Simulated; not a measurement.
# Lu2S2, PBE: a self-consistent calculation at fixed positions

Program: an electronic-structure code (development build), plane waves with its own PAW datasets. The cell is a known structure type with other elements put in, then strained and with its atoms displaced. It was generated, and needn't be a real material.

## Input

Lengths are in Å, energies in eV and positions fractional. Keys for the starting density, mixing and convergence are left out.

```yaml
crystal:
  lattice:
    - [1.809168, 3.041911, -0.036459]
    - [-1.710618, 2.985014, -0.03891]
    - [0.004783, -0.084919, 6.980557]
  atoms:
    - { symbol: Lu, position: [0.023288, 0.010905, 0.991241] }
    - { symbol: Lu, position: [0.951401, 0.013911, 0.491182] }
    - { symbol: S, position: [0.335643, 0.30981, 0.266219] }
    - { symbol: S, position: [0.677537, 0.648126, 0.758254] }
kpoints:
  mp_grid: { grid: [6, 6, 3], shift: [0.5, 0.5, 0.5] }
magnetization:
  spin_polarized: false
scf:
  occupations: { method: fermi_dirac }
  lower_state_search: "off"
hamiltonian:
  pseudopotentials: { kind: paw }
  xc: pbe
basis:
  ecutwfc: 420
```

## Result

- Free energy: -31275.3718 eV per cell, -7818.8429 eV per atom (its zero depends on the PAW datasets)
- Energy extrapolated to zero smearing: -31275.3355 eV per cell
- Valence electrons: 62
- k-points at the start of the run: 54
- Spin: not polarised

Electrons near each atom are the smooth valence density's integral over a sphere (radii in Å: Lu 1.40, S 1.32). The spheres may overlap, only waves up to 11 Å⁻¹ are summed, and the values aren't ionic charges.

| Atom | Electrons |
|---|---|
| Lu 1 | 23.12 |
| Lu 2 | 23.18 |
| S 3 | 5.63 |
| S 4 | 5.61 |

Long-wave Fourier components of the smooth valence density, as the integral over the cell of the density times exp(-iG·r), in electrons:

| h k l | d, Å | Re | Im |
|---|---|---|---|
| 0 0 1 | 6.979 | -0.26 | 0.01 |
| 0 0 2 | 3.490 | 30.5 | 5.22 |
| 1 0 0 | 3.082 | 31.4 | 2.83 |
| 1 1 0 | 3.012 | 30.9 | -0.21 |
| 0 1 0 | 2.996 | 31.8 | -3.04 |
| 1 0 -1 | 2.831 | 4.45 | -7.33 |
| 1 0 1 | 2.808 | -3.08 | -6.88 |
| 1 1 -1 | 2.790 | -4.19 | -7.71 |
| 0 1 -1 | 2.767 | 3.98 | 1.16 |
| 1 1 1 | 2.741 | 4.24 | -6.93 |
| 0 1 1 | 2.739 | -3.85 | 0.07 |
| 0 0 3 | 2.326 | 0.24 | -0.07 |
| 1 0 -2 | 2.323 | 29.3 | -0.68 |
| 1 1 -2 | 2.308 | 29.4 | -2.64 |

This state isn't known to be the ground state.
